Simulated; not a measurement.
# Cs2Sm2Tl2Se6, PBE: a self-consistent calculation at fixed positions

Program: an electronic-structure code (development build), plane waves with its own PAW datasets. The cell is a slab in vacuum. It was generated, and needn't be a real material.

## Input

Lengths are in Å, energies in eV and positions fractional. Keys for the starting density, mixing and convergence are left out.

```yaml
crystal:
  lattice:
    - [11.433771, 0.0, 0.0]
    - [-0.005269, 4.346297, 0.0]
    - [0.0, 0.0, 16.228819]
  atoms:
    - { symbol: Cs, position: [0.741615, 0.273076, 0.436142] }
    - { symbol: Cs, position: [0.236643, 0.645456, 0.424471] }
    - { symbol: Sm, position: [0.975173, 0.200611, 0.175635] }
    - { symbol: Sm, position: [0.514071, 0.181846, 0.182286] }
    - { symbol: Tl, position: [0.736804, 0.751904, 0.226509] }
    - { symbol: Tl, position: [0.230989, 0.659418, 0.126154] }
    - { symbol: Se, position: [0.948214, 0.711698, 0.318035] }
    - { symbol: Se, position: [0.468177, 0.684714, 0.058418] }
    - { symbol: Se, position: [0.035364, 0.698558, 0.074159] }
    - { symbol: Se, position: [0.551506, 0.72653, 0.306361] }
    - { symbol: Se, position: [0.766123, 0.184984, 0.13761] }
    - { symbol: Se, position: [0.246328, 0.201733, 0.244253] }
kpoints:
  mp_grid: { grid: [2, 4, 1], shift: [0.5, 0.5, 0.0] }
magnetization:
  spin_polarized: false
scf:
  occupations: { method: fermi_dirac }
  lower_state_search: "off"
hamiltonian:
  pseudopotentials: { kind: paw }
  xc: pbe
basis:
  ecutwfc: 420
```

## Result

- Free energy: -83533.9167 eV per cell, -6961.1597 eV per atom (its zero depends on the PAW datasets)
- Energy extrapolated to zero smearing: -83533.0531 eV per cell
- Valence electrons: 172
- k-points at the start of the run: 4
- Spin: not polarised

Electrons near each atom are the smooth valence density's integral over a sphere (radii in Å: Cs 1.40, Sm 1.40, Tl 1.40, Se 1.40). The spheres may overlap, only waves up to 11 Å⁻¹ are summed, and the values aren't ionic charges.

| Atom | Electrons |
|---|---|
| Cs 1 | 6.68 |
| Cs 2 | 6.67 |
| Sm 3 | 13.84 |
| Sm 4 | 13.67 |
| Tl 5 | 11.53 |
| Tl 6 | 11.33 |
| Se 7 | 14.94 |
| Se 8 | 14.89 |
| Se 9 | 15.18 |
| Se 10 | 15.11 |
| Se 11 | 15.33 |
| Se 12 | 14.96 |

Long-wave Fourier components of the smooth valence density, as its integral over the cell times exp(-iG·r), in electrons:

| h k l | d, Å | Re | Im |
|---|---|---|---|
| 0 0 1 | 16.229 | 36.6 | -127 |
| 1 0 0 | 11.434 | 2.42 | 7.05 |
| 1 0 1 | 9.347 | 9.19 | -7.90 |
| 1 0 -1 | 9.347 | -8.36 | -3.28 |
| 0 0 2 | 8.114 | -38.6 | -42.5 |
| 1 0 2 | 6.617 | -1.90 | -13.3 |
| 1 0 -2 | 6.617 | 2.97 | -6.73 |
| 2 0 0 | 5.717 | 12.8 | -2.48 |
| 0 0 3 | 5.410 | -18.2 | -12.6 |
| 2 0 1 | 5.392 | 16.3 | -5.16 |
| 2 0 -1 | 5.392 | 20.5 | 7.77 |
| 1 0 3 | 4.890 | -9.17 | -12.6 |
| 1 0 -3 | 4.890 | -0.05 | 2.33 |
| 2 0 2 | 4.673 | 5.23 | -1.65 |

This state isn't known to be the ground state.
